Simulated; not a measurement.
# CoC2N2S2, r2SCAN +U: a self-consistent calculation at fixed positions

Program: an electronic-structure code (development build), plane waves with its own PAW datasets. The cell matches entry 4330304 of the Crystallography Open Database, at 0.986 times its volume per atom.

## Input

Lengths are in Å, energies in eV and positions fractional. Keys for the starting density, mixing and convergence are left out.

```yaml
crystal:
  lattice:
    - [5.27290107, 1.85371393, 0.0]
    - [5.27290107, -1.85371393, 0.0]
    - [1.67732188, 0.0, -5.90314709]
  atoms:
    - { symbol: Co, position: [0.0, 0.0, 0.0] }
    - { symbol: C, position: [0.76443, 0.76443, 0.78138] }
    - { symbol: C, position: [0.23557, 0.23557, 0.21862] }
    - { symbol: "N", position: [0.86195, 0.86195, 0.82706] }
    - { symbol: "N", position: [0.13805, 0.13805, 0.17294] }
    - { symbol: S, position: [0.61852, 0.61852, 0.73194] }
    - { symbol: S, position: [0.38148, 0.38148, 0.26806] }
kpoints:
  mp_grid: { grid: [5, 5, 3], shift: [0.0, 0.0, 0.5] }
magnetization:
  spin_polarized: true
scf:
  occupations: { method: methfessel_paxton, width: 0.0272 }
hamiltonian:
  pseudopotentials: { kind: paw }
  xc: r2scan
  hubbard:
    projectors: all-electron-ortho-atomic
    sites: [{ species: Co, l: d, u_eff: 6.94 }]
basis:
  ecutwfc: 500
```

## Result

- Free energy: -8213.8372 eV per cell, -1173.4053 eV per atom (its zero depends on the PAW datasets)
- Energy extrapolated to zero smearing: -8213.8372 eV per cell
- Valence electrons: 47
- k-points at the start of the run: 24
- Spin: collinear
- Total spin moment of the cell: about 3.0 μB

Electrons near each atom are the smooth valence density's integral over a sphere (radii in Å: Co 1.39, C 1.06, N 1.02, S 1.32). The spheres may overlap, only waves up to 11 Å⁻¹ are summed, and the values aren't ionic charges. The spin moments are the program's own, from other spheres that don't overlap.

| Atom | Electrons | Spin moment, μB |
|---|---|---|
| Co 1 | 16.24 | 2.61 |
| C 2 | 4.95 | 0.00 |
| C 3 | 4.95 | 0.00 |
| N 4 | 5.46 | 0.01 |
| N 5 | 5.46 | 0.01 |
| S 6 | 5.72 | 0.02 |
| S 7 | 5.72 | 0.02 |

Eigenvalues of the Hubbard occupation matrices (spin up; spin down):

- Co 1 3d: 0.99 0.99 1.00 1.00 1.00; 0.02 0.08 0.12 0.99 0.99

Long-wave Fourier components of the smooth valence density, as its integral over the cell times exp(-iG·r), in electrons:

| h k l | d, Å | Re | Im |
|---|---|---|---|
| 0 0 1 | 5.903 | 19.8 | 0.00 |
| 1 1 0 | 5.072 | 7.91 | 0.00 |
| 1 1 1 | 4.503 | 12.3 | 0.00 |
| 0 1 0 | 3.482 | 13.9 | 0.00 |
| 1 0 0 | 3.482 | 13.9 | 0.00 |
| 1 1 -1 | 3.413 | 12.7 | 0.00 |
| 0 1 1 | 3.131 | 2.31 | 0.00 |
| 1 0 1 | 3.131 | 2.31 | 0.00 |
| 0 0 2 | 2.952 | -0.25 | 0.00 |
| 1 1 2 | 2.922 | 9.60 | 0.00 |
| 0 1 -1 | 2.883 | 26.3 | 0.00 |
| 1 0 -1 | 2.883 | 26.3 | 0.00 |
| 2 2 1 | 2.602 | 13.7 | 0.00 |
| 2 2 0 | 2.536 | 5.20 | 0.00 |

This state isn't known to be the ground state.
